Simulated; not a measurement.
# Li2Pr2, PBE +U: a self-consistent calculation at fixed positions

Program: an electronic-structure code (development build), plane waves with its own PAW datasets. The cell is a known structure type with other elements put in, at an estimated volume. It was generated, and needn't be a real material.

## Input

Lengths are in Å, energies in eV and positions fractional. Keys for the starting density, mixing and convergence are left out.

```yaml
crystal:
  lattice:
    - [2.78206712, 5.56413424, 2.78206712]
    - [2.78206712, 0.0, 2.78206712]
    - [-2.78206712, 0.0, 2.78206712]
  atoms:
    - { symbol: Li, position: [0.0, 0.0, 0.0], spin: 0.0 }
    - { symbol: Li, position: [0.5, 0.0, 0.5], spin: 0.0 }
    - { symbol: Pr, position: [0.0, 0.5, 0.5], spin: 2.0 }
    - { symbol: Pr, position: [0.5, 0.5, 0.0], spin: -2.0 }
kpoints:
  mp_grid: { grid: [3, 6, 5], shift: [0.5, 0.0, 0.0] }
magnetization:
  spin_polarized: true
scf:
  occupations: { method: fermi_dirac, width: 0.0466 }
hamiltonian:
  pseudopotentials: { kind: paw }
  xc: pbe
  hubbard:
    projectors: all-electron-ortho-atomic
    sites: [{ species: Pr, l: f, u_eff: 3.31 }]
basis:
  ecutwfc: 420
```

## Result

- Free energy: -14274.1228 eV per cell, -3568.5307 eV per atom (its zero depends on the PAW datasets)
- Energy extrapolated to zero smearing: -14274.1035 eV per cell
- Valence electrons: 32
- k-points at the start of the run: 46 (the crystal's symmetry wasn't imposed)
- Spin: collinear
- Total spin moment of the cell: about 0.0 μB

Electrons near each atom are the smooth valence density's integral over a sphere (radii in Å: Li 1.40, Pr 1.40). The spheres may overlap, only waves up to 11 Å⁻¹ are summed, and the values aren't ionic charges. The spin moments are the program's own, from other spheres that don't overlap.

| Atom | Electrons | Spin moment, μB |
|---|---|---|
| Li 1 | 3.07 | 0.03 |
| Li 2 | 3.07 | -0.03 |
| Pr 3 | 10.54 | 2.15 |
| Pr 4 | 10.54 | -2.15 |

Long-wave Fourier components of the smooth valence density, as its integral over the cell times exp(-iG·r), in electrons:

| h k l | d, Å | Re | Im |
|---|---|---|---|
| 0 1 0 | 3.212 | -8.40 | 0.00 |
| 1 0 1 | 3.212 | -8.37 | 0.00 |
| 1 0 -1 | 3.212 | -8.37 | 0.00 |
| 2 1 0 | 3.212 | -8.40 | 0.00 |
| 1 1 1 | 2.782 | 13.3 | 0.00 |
| 1 1 -1 | 2.782 | 13.3 | 0.00 |
| 2 0 0 | 2.782 | 13.4 | 0.00 |
| 0 0 2 | 1.967 | 7.59 | 0.00 |
| 1 -1 1 | 1.967 | 7.47 | 0.00 |
| 1 -1 -1 | 1.967 | 7.48 | 0.00 |
| 2 2 0 | 1.967 | 7.54 | 0.00 |
| 3 1 1 | 1.967 | 7.48 | 0.00 |
| 3 1 -1 | 1.967 | 7.48 | 0.00 |
| 0 1 2 | 1.678 | 0.34 | 0.00 |

This state isn't known to be the ground state. An open f shell has many self-consistent states, and a run often ends in a higher one.
